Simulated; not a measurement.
# Sn2Zr2F12, PBE: a self-consistent calculation at fixed positions

Program: an electronic-structure code (development build), plane waves with its own PAW datasets. The cell matches entry 1567866 of the Crystallography Open Database, at 0.998 times its volume per atom.

## Input

Lengths are in Å, energies in eV and positions fractional. Keys for the starting density, mixing and convergence are left out.

```yaml
crystal:
  lattice:
    - [6.607536, 0.0, 0.0]
    - [0.0, 5.246835, 0.0]
    - [-2.868995, 0.0, 6.372201]
  atoms:
    - { symbol: Sn, position: [0.75, 0.031, 0.25] }
    - { symbol: Sn, position: [0.25, 0.969, 0.75] }
    - { symbol: Zr, position: [0.75, 0.48265, 0.75] }
    - { symbol: Zr, position: [0.25, 0.51735, 0.25] }
    - { symbol: F, position: [0.6795, 0.205, 0.9173] }
    - { symbol: F, position: [0.8205, 0.205, 0.5827] }
    - { symbol: F, position: [0.3205, 0.795, 0.0827] }
    - { symbol: F, position: [0.1795, 0.795, 0.4173] }
    - { symbol: F, position: [0.9184, 0.6849, 0.0332] }
    - { symbol: F, position: [0.5816, 0.6849, 0.4668] }
    - { symbol: F, position: [0.0816, 0.3151, 0.9668] }
    - { symbol: F, position: [0.4184, 0.3151, 0.5332] }
    - { symbol: F, position: [0.5101, 0.6842, 0.8082] }
    - { symbol: F, position: [0.9899, 0.6842, 0.6918] }
    - { symbol: F, position: [0.4899, 0.3158, 0.1918] }
    - { symbol: F, position: [0.0101, 0.3158, 0.3082] }
kpoints:
  mp_grid: { grid: [3, 4, 3], shift: [0.0, 0.0, 0.0] }
magnetization:
  spin_polarized: false
scf:
  occupations: { method: fermi_dirac }
  lower_state_search: "off"
hamiltonian:
  pseudopotentials: { kind: paw }
  xc: pbe
basis:
  ecutwfc: 420
```

## Result

- Free energy: -30133.8877 eV per cell, -1883.3680 eV per atom (its zero depends on the PAW datasets)
- Energy extrapolated to zero smearing: -30133.8877 eV per cell
- Valence electrons: 136
- k-points at the start of the run: 15
- Spin: not polarised

Electrons near each atom are the smooth valence density's integral over a sphere (radii in Å: Sn 1.40, Zr 1.40, F 0.96). The spheres may overlap, only waves up to 11 Å⁻¹ are summed, and the values aren't ionic charges.

| Atom | Electrons |
|---|---|
| Sn 1 | 11.98 |
| Sn 2 | 11.98 |
| Zr 3 | 10.24 |
| Zr 4 | 10.24 |
| F 5 | 6.74 |
| F 6 | 6.74 |
| F 7 | 6.74 |
| F 8 | 6.74 |
| F 9 | 6.74 |
| F 10 | 6.74 |
| F 11 | 6.74 |
| F 12 | 6.74 |
| F 13 | 6.75 |
| F 14 | 6.75 |
| F 15 | 6.75 |
| F 16 | 6.75 |

Long-wave Fourier components of the smooth valence density, as its integral over the cell times exp(-iG·r), in electrons:

| h k l | d, Å | Re | Im |
|---|---|---|---|
| 1 0 -1 | 5.699 | 9.47 | 0.00 |
| 0 1 0 | 5.247 | -9.37 | 0.00 |
| 0 1 1 | 4.051 | -6.62 | 0.00 |
| 0 1 -1 | 4.051 | 6.62 | 0.00 |
| 1 1 0 | 3.957 | 14.0 | 0.00 |
| 1 -1 0 | 3.957 | -14.0 | 0.00 |
| 1 1 -1 | 3.860 | -37.1 | 0.00 |
| 1 -1 -1 | 3.860 | -37.1 | 0.00 |
| 1 0 1 | 3.687 | -1.99 | 0.00 |
| 0 0 2 | 3.186 | -13.8 | 0.00 |
| 1 1 1 | 3.017 | 17.8 | 0.00 |
| 1 -1 1 | 3.017 | 17.8 | 0.00 |
| 2 0 0 | 3.013 | -8.46 | 0.00 |
| 1 1 -2 | 2.892 | -15.0 | 0.00 |

This state isn't known to be the ground state.
